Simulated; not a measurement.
# Sb2Y, PBE: a self-consistent calculation at fixed positions

Program: an electronic-structure code (development build), plane waves with its own PAW datasets. The cell is a known structure type with other elements put in, then strained and with its atoms displaced. It was generated, and needn't be a real material.

## Input

Lengths are in Å, energies in eV and positions fractional. Keys for the starting density, mixing and convergence are left out.

```yaml
crystal:
  lattice:
    - [-0.007862, 3.291642, 3.188174]
    - [3.384825, -0.050964, 3.231276]
    - [3.365911, 3.31583, -0.03205]
  atoms:
    - { symbol: Sb, position: [0.299415, 0.254468, 0.245697] }
    - { symbol: Sb, position: [0.805441, 0.777852, 0.685674] }
    - { symbol: "Y", position: [0.013034, 0.897341, 0.043096] }
kpoints:
  mp_grid: { grid: [5, 5, 5], shift: [0.5, 0.0, 0.5] }
magnetization:
  spin_polarized: false
scf:
  occupations: { method: fermi_dirac }
  lower_state_search: "off"
hamiltonian:
  pseudopotentials: { kind: paw }
  xc: pbe
basis:
  ecutwfc: 420
```

## Result

- Free energy: -16815.7016 eV per cell, -5605.2339 eV per atom (its zero depends on the PAW datasets)
- Energy extrapolated to zero smearing: -16815.6698 eV per cell
- Valence electrons: 41
- k-points at the start of the run: 63
- Spin: not polarised

Electrons near each atom are the smooth valence density's integral over a sphere (radii in Å: Sb 1.40, Y 1.40). The spheres may overlap, only waves up to 11 Å⁻¹ are summed, and the values aren't ionic charges.

| Atom | Electrons |
|---|---|
| Sb 1 | 13.39 |
| Sb 2 | 13.41 |
| Y 3 | 9.53 |

Long-wave Fourier components of the smooth valence density, as its integral over the cell times exp(-iG·r), in electrons:

| h k l | d, Å | Re | Im |
|---|---|---|---|
| 0 1 0 | 3.865 | 6.96 | 4.03 |
| 0 0 1 | 3.837 | 2.66 | -2.74 |
| 1 0 0 | 3.797 | 7.10 | -0.65 |
| 1 1 1 | 3.786 | 8.37 | 1.56 |
| 0 1 1 | 3.379 | -13.6 | 0.01 |
| 1 0 1 | 3.329 | -13.3 | 0.07 |
| 1 1 0 | 3.225 | -12.2 | 11.1 |
| 1 -1 0 | 2.381 | 16.7 | -5.76 |
| 1 1 2 | 2.362 | 17.3 | 0.04 |
| 0 1 -1 | 2.343 | 15.2 | -1.26 |
| 1 2 1 | 2.337 | 15.6 | -1.31 |
| 1 0 -1 | 2.329 | 15.3 | -6.34 |
| 2 1 1 | 2.290 | 15.3 | -6.32 |
| 0 2 1 | 2.037 | 2.06 | 2.35 |

This state isn't known to be the ground state.
